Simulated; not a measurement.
# Sr2O6MnW, PBE: a self-consistent calculation at fixed positions

Program: an electronic-structure code (development build), plane waves with its own PAW datasets. The cell is a known structure type with other elements put in, then strained and with its atoms displaced. It was generated, and needn't be a real material.

## Input

Lengths are in Å, energies in eV and positions fractional. Keys for the starting density, mixing and convergence are left out.

```yaml
crystal:
  lattice:
    - [0.007097, 4.103634, 4.096118]
    - [4.073326, 0.059742, 4.043473]
    - [4.144345, 4.122009, -0.011278]
  atoms:
    - { symbol: Sr, position: [0.251808, 0.24787, 0.251299] }
    - { symbol: Sr, position: [0.752781, 0.753037, 0.748494] }
    - { symbol: O, position: [0.759843, 0.244614, 0.24787] }
    - { symbol: O, position: [0.248838, 0.746541, 0.252869] }
    - { symbol: O, position: [0.252074, 0.743557, 0.755349] }
    - { symbol: O, position: [0.747364, 0.257322, 0.748045] }
    - { symbol: O, position: [0.248928, 0.248243, 0.747639] }
    - { symbol: O, position: [0.754363, 0.742199, 0.257295] }
    - { symbol: Mn, position: [0.002135, 0.992131, 0.006009] }
    - { symbol: W, position: [0.498932, 0.501017, 0.501876] }
kpoints:
  mp_grid: { grid: [4, 4, 4], shift: [0.0, 0.0, 0.5] }
magnetization:
  spin_polarized: false
scf:
  occupations: { method: fermi_dirac }
  lower_state_search: "off"
hamiltonian:
  pseudopotentials: { kind: paw }
  xc: pbe
basis:
  ecutwfc: 420
```

## Result

- Free energy: -24784.4753 eV per cell, -2478.4475 eV per atom (its zero depends on the PAW datasets)
- Energy extrapolated to zero smearing: -24784.3806 eV per cell
- Valence electrons: 85
- k-points at the start of the run: 32
- Spin: not polarised

Electrons near each atom are the smooth valence density's integral over a sphere (radii in Å: Sr 1.40, O 0.95, Mn 1.40, W 1.40). The spheres may overlap, only waves up to 11 Å⁻¹ are summed, and the values aren't ionic charges.

| Atom | Electrons |
|---|---|
| Sr 1 | 7.96 |
| Sr 2 | 7.96 |
| O 3 | 5.64 |
| O 4 | 5.66 |
| O 5 | 5.65 |
| O 6 | 5.65 |
| O 7 | 5.65 |
| O 8 | 5.66 |
| Mn 9 | 14.82 |
| W 10 | 12.65 |

Long-wave Fourier components of the smooth valence density, as the integral over the cell of the density times exp(-iG·r), in electrons:

| h k l | d, Å | Re | Im |
|---|---|---|---|
| 0 0 1 | 4.758 | 1.95 | -0.35 |
| 1 1 1 | 4.741 | 2.60 | 0.09 |
| 1 0 0 | 4.731 | 2.78 | -0.24 |
| 0 1 0 | 4.650 | 1.97 | 0.65 |
| 0 1 1 | 4.104 | 19.3 | -0.29 |
| 1 0 1 | 4.082 | 19.3 | -1.35 |
| 1 1 0 | 4.075 | 19.3 | 0.44 |
| 1 1 2 | 2.922 | 17.1 | -0.58 |
| 1 0 -1 | 2.915 | 17.1 | 0.57 |
| 2 1 1 | 2.899 | 17.0 | -0.91 |
| 1 2 1 | 2.869 | 16.8 | -0.48 |
| 0 1 -1 | 2.869 | 16.8 | 0.98 |
| 1 -1 0 | 2.867 | 16.8 | -0.55 |
| 0 1 2 | 2.494 | 2.82 | -0.07 |

This state isn't known to be the ground state. Spin polarisation was switched off, and a magnetic state may lie much lower.
